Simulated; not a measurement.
# Rb4F4, a composed functional: a self-consistent calculation at fixed positions

Program: an electronic-structure code (development build), plane waves with its own PAW datasets. The cell is strained, with displaced atoms. It was generated, and needn't be a real material. It carries a charge of -1 e.

## Input

Lengths are in Å, energies in eV and positions fractional. Keys for the starting density, mixing and convergence are left out.

```yaml
crystal:
  lattice:
    - [-2.82831, 2.803115, 5.61715]
    - [2.802182, -2.80158, 5.603319]
    - [2.805865, 2.792967, -0.006148]
  atoms:
    - { symbol: Rb, position: [0.98361, 0.997876, 0.99312] }
    - { symbol: Rb, position: [0.010244, 0.514185, 0.502288] }
    - { symbol: Rb, position: [0.470308, 0.008981, 0.452508] }
    - { symbol: Rb, position: [0.504304, 0.477747, 0.029501] }
    - { symbol: F, position: [0.251912, 0.260186, 0.009314] }
    - { symbol: F, position: [0.285804, 0.744192, 0.529733] }
    - { symbol: F, position: [0.740141, 0.236757, 0.478042] }
    - { symbol: F, position: [0.75276, 0.773114, 0.979404] }
kpoints:
  mp_grid: { grid: [3, 3, 5], shift: [0.5, 0.0, 0.5] }
magnetization:
  spin_polarized: false
scf:
  occupations: { method: gaussian, width: 0.0586 }
  lower_state_search: "off"
hamiltonian:
  pseudopotentials: { kind: paw }
  xc: { exchange: r2scan, correlation: pbe }
total_charge: -1
basis:
  ecutwfc: 500
```

## Result

- Free energy: -16351.2489 eV per cell, -2043.9061 eV per atom (its zero depends on the PAW datasets)
- Energy extrapolated to zero smearing: -16351.2467 eV per cell
- Valence electrons: 65
- k-points at the start of the run: 23
- Spin: not polarised

Electrons near each atom are the smooth valence density's integral over a sphere (radii in Å: Rb 1.40, F 0.96). The spheres may overlap, only waves up to 11 Å⁻¹ are summed, and the values aren't ionic charges.

| Atom | Electrons |
|---|---|
| Rb 1 | 7.55 |
| Rb 2 | 7.53 |
| Rb 3 | 7.56 |
| Rb 4 | 7.55 |
| F 5 | 6.76 |
| F 6 | 6.75 |
| F 7 | 6.75 |
| F 8 | 6.74 |

Long-wave Fourier components of the smooth valence density, as the integral over the cell of the density times exp(-iG·r), in electrons:

| h k l | d, Å | Re | Im |
|---|---|---|---|
| 1 0 0 | 6.494 | -1.79 | -0.69 |
| 0 1 0 | 6.473 | 0.94 | -0.72 |
| 1 1 0 | 5.610 | -0.02 | 3.01 |
| 1 -1 0 | 3.972 | 0.19 | 0.99 |
| 0 0 1 | 3.959 | 0.28 | -1.58 |
| 1 0 -1 | 3.389 | 0.99 | -0.81 |
| 2 1 0 | 3.388 | -4.33 | 3.58 |
| 0 1 1 | 3.380 | -2.79 | -1.19 |
| 1 2 0 | 3.379 | 1.18 | -1.76 |
| 0 1 -1 | 3.374 | 3.68 | -0.45 |
| 1 0 1 | 3.372 | 2.02 | 3.91 |
| 2 0 0 | 3.247 | -4.76 | 3.92 |
| 1 1 -1 | 3.239 | -5.06 | 2.01 |
| 0 2 0 | 3.237 | -4.87 | 1.08 |

This state isn't known to be the ground state.
